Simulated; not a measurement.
# Rh3ErB, LDA with spin-orbit coupling: a self-consistent calculation at fixed positions

Program: an electronic-structure code (development build), plane waves with its own PAW datasets. The cell is a known structure type with other elements put in, then strained and with its atoms displaced. It was generated, and needn't be a real material.

## Input

Lengths are in Å, energies in eV and positions fractional. Keys for the starting density, mixing and convergence are left out.

```yaml
crystal:
  lattice:
    - [4.22052, 0.030181, -0.032981]
    - [0.030181, 4.144654, 0.063523]
    - [-0.032981, 0.063523, 4.232047]
  atoms:
    - { symbol: Rh, position: [0.997422, 0.489071, 0.492932], spin: 1, spin_axis: [-0.00779, 0.01501, 0.99986] }
    - { symbol: Rh, position: [0.477352, 0.999551, 0.50937], spin: 1, spin_axis: [-0.00779, 0.01501, 0.99986] }
    - { symbol: Rh, position: [0.498814, 0.50337, 0.995655], spin: 1, spin_axis: [-0.00779, 0.01501, 0.99986] }
    - { symbol: Er, position: [0.018905, 0.983197, 0.007445], spin: 3, spin_axis: [-0.00779, 0.01501, 0.99986] }
    - { symbol: B, position: [0.493972, 0.527123, 0.497775] }
kpoints:
  mp_grid: { grid: [4, 4, 4], shift: [0.5, 0.0, 0.5] }
magnetization:
  noncollinear: true
  spin_orbit: true
scf:
  occupations: { method: gaussian, width: 0.0685 }
hamiltonian:
  pseudopotentials: { kind: paw_fr }
  xc: lda
basis:
  ecutwfc: 420
```

## Result

- Free energy: -30870.2630 eV per cell, -6174.0526 eV per atom (its zero depends on the PAW datasets)
- Energy extrapolated to zero smearing: -30870.2532 eV per cell
- Valence electrons: 76
- k-points at the start of the run: 64
- Spin: spinor wavefunctions
- Total spin moment of the cell: about (-1.8, -0.1, 2.2) μB

Electrons near each atom are the smooth valence density's integral over a sphere (radii in Å: Rh 1.40, Er 1.40, B 1.15). The spheres may overlap, only waves up to 11 Å⁻¹ are summed, and the values aren't ionic charges. The spin moments are the program's own, under a smooth weight round each atom that overlaps its neighbours', so an atom can show some of a neighbour's spin and they needn't add up to the total.

| Atom | Electrons | Spin moment (x, y, z), μB |
|---|---|---|
| Rh 1 | 16.41 | -0.05, 0.00, 0.06 |
| Rh 2 | 16.49 | -0.05, 0.00, 0.06 |
| Rh 3 | 16.42 | -0.05, 0.00, 0.06 |
| Er 4 | 20.05 | -1.54, -0.05, 1.89 |
| B 5 | 3.42 | -0.01, 0.00, 0.01 |

Long-wave Fourier components of the smooth valence density, as its integral over the cell times exp(-iG·r), in electrons:

| h k l | d, Å | Re | Im |
|---|---|---|---|
| 0 0 1 | 4.230 | 2.06 | -0.28 |
| 1 0 0 | 4.220 | 2.06 | -3.92 |
| 0 1 0 | 4.143 | 2.01 | 1.58 |
| 1 0 -1 | 3.012 | 4.83 | 1.65 |
| 0 1 1 | 3.006 | 4.98 | 2.36 |
| 1 1 0 | 2.978 | 5.19 | -2.99 |
| 1 0 1 | 2.964 | 4.84 | -2.43 |
| 1 -1 0 | 2.935 | 4.73 | -3.49 |
| 0 1 -1 | 2.916 | 4.83 | 2.01 |
| 1 -1 -1 | 2.449 | 37.2 | -1.50 |
| 1 1 1 | 2.448 | 37.5 | 1.39 |
| 1 1 -1 | 2.423 | 37.0 | 2.30 |
| 1 -1 1 | 2.375 | 36.0 | -2.35 |
| 0 0 2 | 2.115 | 32.9 | -0.79 |

This state isn't known to be the ground state. An open f shell has many self-consistent states, and a run often ends in a higher one.
